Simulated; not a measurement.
# Ni3Cr6, a composed functional: a self-consistent calculation at fixed positions

Program: an electronic-structure code (development build), plane waves with its own PAW datasets. The cell is a known structure type with other elements put in, then strained and with its atoms displaced. It was generated, and needn't be a real material.

## Input

Lengths are in Å, energies in eV and positions fractional. Keys for the starting density, mixing and convergence are left out.

```yaml
crystal:
  lattice:
    - [5.735651, -0.035495, -0.027388]
    - [-2.898565, 4.97311, 0.01481]
    - [-0.0164, 0.000771, 3.425705]
  atoms:
    - { symbol: Ni, position: [0.260301, 0.004877, 0.985917] }
    - { symbol: Ni, position: [0.746126, 0.739495, 0.991569] }
    - { symbol: Ni, position: [0.995657, 0.252857, 0.014566] }
    - { symbol: Cr, position: [0.576774, 0.002533, 0.518499] }
    - { symbol: Cr, position: [0.434288, 0.429337, 0.511884] }
    - { symbol: Cr, position: [0.002316, 0.570153, 0.502773] }
    - { symbol: Cr, position: [0.005216, 0.008126, 0.511897] }
    - { symbol: Cr, position: [0.334747, 0.672735, 0.999342] }
    - { symbol: Cr, position: [0.658405, 0.325298, 0.990737] }
kpoints:
  mp_grid: { grid: [4, 4, 5], shift: [0.0, 0.5, 0.5] }
magnetization:
  spin_polarized: false
scf:
  occupations: { method: fermi_dirac, width: 0.0831 }
  lower_state_search: "off"
hamiltonian:
  pseudopotentials: { kind: paw }
  xc:
    exchange: { pbe: { weight: 1.0, kappa: 1.249, mu: 0.1645 } }
    correlation: pbe
basis:
  ecutwfc: 420
```

## Result

- Free energy: -37621.5530 eV per cell, -4180.1726 eV per atom (its zero depends on the PAW datasets)
- Energy extrapolated to zero smearing: -37621.4507 eV per cell
- Valence electrons: 138
- k-points at the start of the run: 40
- Spin: not polarised

Electrons near each atom are the smooth valence density's integral over a sphere (radii in Å: Ni 1.38, Cr 1.40). The spheres may overlap, only waves up to 11 Å⁻¹ are summed, and the values aren't ionic charges.

| Atom | Electrons |
|---|---|
| Ni 1 | 18.70 |
| Ni 2 | 18.56 |
| Ni 3 | 18.59 |
| Cr 4 | 13.96 |
| Cr 5 | 13.90 |
| Cr 6 | 13.86 |
| Cr 7 | 14.37 |
| Cr 8 | 14.45 |
| Cr 9 | 14.64 |

Long-wave Fourier components of the smooth valence density, as its integral over the cell times exp(-iG·r), in electrons:

| h k l | d, Å | Re | Im |
|---|---|---|---|
| 1 -1 0 | 4.991 | 4.89 | -0.58 |
| 0 1 0 | 4.955 | 5.99 | -1.43 |
| 1 0 0 | 4.937 | 4.43 | 0.39 |
| 0 0 1 | 3.426 | 22.8 | 4.29 |
| 1 -2 0 | 2.878 | 2.18 | -11.5 |
| 2 -1 0 | 2.868 | 1.89 | 14.0 |
| 1 1 0 | 2.847 | 2.63 | -12.7 |
| 1 -1 -1 | 2.836 | -1.33 | -1.58 |
| 1 0 -1 | 2.825 | 0.74 | 2.42 |
| 0 1 1 | 2.818 | 0.89 | 2.04 |
| 0 1 -1 | 2.817 | 3.20 | -1.66 |
| 1 -1 1 | 2.813 | 3.54 | -0.18 |
| 1 0 1 | 2.804 | 0.55 | -2.24 |
| 2 -2 0 | 2.495 | 6.53 | -2.17 |

This state isn't known to be the ground state.
